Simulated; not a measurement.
# V2Ge2O8, PBE: a self-consistent calculation at fixed positions

Program: an electronic-structure code (development build), plane waves with its own PAW datasets. The cell is a known structure type with other elements put in, then strained and with its atoms displaced. It was generated, and needn't be a real material.

## Input

Lengths are in Å, energies in eV and positions fractional. Keys for the starting density, mixing and convergence are left out.

```yaml
crystal:
  lattice:
    - [-3.407342, 3.4475, 3.156002]
    - [3.443725, -3.400691, 3.144474]
    - [3.428477, 3.421826, -3.104242]
  atoms:
    - { symbol: V, position: [0.63908, 0.412194, 0.262188] }
    - { symbol: V, position: [0.347401, 0.598078, 0.669909] }
    - { symbol: Ge, position: [0.114641, 0.876689, 0.257507] }
    - { symbol: Ge, position: [0.911796, 0.136515, 0.755503] }
    - { symbol: O, position: [0.812853, 0.759863, 0.457853] }
    - { symbol: O, position: [0.728572, 0.781575, 0.940328] }
    - { symbol: O, position: [0.786099, 0.370916, 0.036328] }
    - { symbol: O, position: [0.347908, 0.84889, 0.553538] }
    - { symbol: O, position: [0.189844, 0.621276, 0.953871] }
    - { symbol: O, position: [0.286295, 0.192282, 0.078062] }
    - { symbol: O, position: [0.194514, 0.214999, 0.535732] }
    - { symbol: O, position: [0.665294, 0.22867, 0.447503] }
kpoints:
  mp_grid: { grid: [4, 4, 4], shift: [0.0, 0.0, 0.5] }
magnetization:
  spin_polarized: false
scf:
  occupations: { method: fermi_dirac }
  lower_state_search: "off"
hamiltonian:
  pseudopotentials: { kind: paw }
  xc: pbe
basis:
  ecutwfc: 420
```

## Result

- Free energy: -18951.9100 eV per cell, -1579.3258 eV per atom (its zero depends on the PAW datasets)
- Energy extrapolated to zero smearing: -18951.8603 eV per cell
- Valence electrons: 102
- k-points at the start of the run: 32
- Spin: not polarised

Electrons near each atom are the smooth valence density's integral over a sphere (radii in Å: V 1.40, Ge 1.40, O 0.95). The spheres may overlap, only waves up to 11 Å⁻¹ are summed, and the values aren't ionic charges.

| Atom | Electrons |
|---|---|
| V 1 | 15.08 |
| V 2 | 13.10 |
| Ge 3 | 13.00 |
| Ge 4 | 12.56 |
| O 5 | 5.80 |
| O 6 | 5.53 |
| O 7 | 5.62 |
| O 8 | 5.68 |
| O 9 | 5.48 |
| O 10 | 5.73 |
| O 11 | 5.69 |
| O 12 | 5.65 |

Long-wave Fourier components of the smooth valence density, as its integral over the cell times exp(-iG·r), in electrons:

| h k l | d, Å | Re | Im |
|---|---|---|---|
| 0 0 1 | 4.873 | -6.30 | -1.66 |
| 1 -1 0 | 4.843 | 4.18 | -5.00 |
| 1 0 0 | 4.678 | 5.07 | -1.38 |
| 0 1 0 | 4.671 | -0.81 | -0.99 |
| 1 0 -1 | 4.617 | 1.04 | 1.53 |
| 0 1 -1 | 4.609 | -4.35 | -2.91 |
| 1 -1 -1 | 3.436 | 39.8 | -0.13 |
| 1 -1 1 | 3.434 | -41.5 | -2.63 |
| 1 1 -1 | 3.150 | -5.08 | 2.12 |
| 1 0 1 | 2.787 | 8.39 | 5.68 |
| 0 1 1 | 2.786 | -4.37 | -0.94 |
| 2 -1 0 | 2.765 | 9.61 | 3.85 |
| 1 -2 0 | 2.760 | 7.34 | -0.50 |
| 2 -1 -1 | 2.752 | -5.25 | 0.81 |

This state isn't known to be the ground state.
